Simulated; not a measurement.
# As4Nd2Ni4, a composed functional: a self-consistent calculation at fixed positions

Program: an electronic-structure code (development build), plane waves with its own PAW datasets. The cell is strained, with displaced atoms. It was generated, and needn't be a real material.

## Input

Lengths are in Å, energies in eV and positions fractional. Keys for the starting density, mixing and convergence are left out.

```yaml
crystal:
  lattice:
    - [3.900574, 0.017284, 0.044071]
    - [0.017284, 4.237867, -0.052141]
    - [0.107373, -0.127036, 9.643505]
  atoms:
    - { symbol: As, position: [0.75024, 0.252513, 0.504062] }
    - { symbol: As, position: [0.24483, 0.75691, 0.499279] }
    - { symbol: As, position: [0.237991, 0.255812, 0.877777] }
    - { symbol: As, position: [0.738058, 0.758796, 0.125021] }
    - { symbol: Nd, position: [0.255537, 0.249812, 0.24479] }
    - { symbol: Nd, position: [0.739535, 0.741281, 0.756367] }
    - { symbol: Ni, position: [0.747093, 0.250614, 0.999234] }
    - { symbol: Ni, position: [0.248032, 0.747801, 0.000765] }
    - { symbol: Ni, position: [0.241521, 0.247502, 0.623682] }
    - { symbol: Ni, position: [0.753646, 0.749729, 0.374832] }
kpoints:
  mp_grid: { grid: [5, 4, 2], shift: [0.0, 0.0, 0.0] }
magnetization:
  spin_polarized: false
scf:
  occupations: { method: gaussian, width: 0.0321 }
  lower_state_search: standard
hamiltonian:
  pseudopotentials: { kind: paw }
  xc: { exchange: r2scan, correlation: pbe }
basis:
  ecutwfc: 500
```

## Result

- Free energy: -57525.7090 eV per cell, -5752.5709 eV per atom (its zero depends on the PAW datasets)
- Energy extrapolated to zero smearing: -57525.7043 eV per cell
- Valence electrons: 160
- k-points at the start of the run: 22
- Spin: not polarised

Electrons near each atom are the smooth valence density's integral over a sphere (radii in Å: As 1.40, Nd 1.40, Ni 1.38). The spheres may overlap, only waves up to 11 Å⁻¹ are summed, and the values aren't ionic charges.

| Atom | Electrons |
|---|---|
| As 1 | 14.47 |
| As 2 | 14.46 |
| As 3 | 14.57 |
| As 4 | 14.55 |
| Nd 5 | 11.59 |
| Nd 6 | 11.59 |
| Ni 7 | 18.02 |
| Ni 8 | 18.01 |
| Ni 9 | 18.19 |
| Ni 10 | 18.15 |

Long-wave Fourier components of the smooth valence density, as its integral over the cell times exp(-iG·r), in electrons:

| h k l | d, Å | Re | Im |
|---|---|---|---|
| 0 0 1 | 9.639 | 2.91 | 0.00 |
| 0 0 2 | 4.820 | 37.8 | -0.39 |
| 0 1 0 | 4.237 | 0.00 | -0.03 |
| 0 1 -1 | 3.916 | -21.6 | 1.09 |
| 1 0 0 | 3.900 | 0.59 | 0.01 |
| 0 1 1 | 3.842 | 20.5 | -1.04 |
| 1 0 1 | 3.644 | 18.8 | 1.26 |
| 1 0 -1 | 3.587 | -21.4 | -1.25 |
| 0 1 -2 | 3.223 | 8.99 | 0.62 |
| 0 0 3 | 3.213 | 10.9 | 1.34 |
| 0 1 2 | 3.142 | -8.15 | -1.83 |
| 1 0 2 | 3.066 | -6.93 | 0.49 |
| 1 0 -2 | 2.999 | 8.86 | -1.68 |
| 1 1 0 | 2.882 | -12.2 | -1.50 |

This state isn't known to be the ground state.
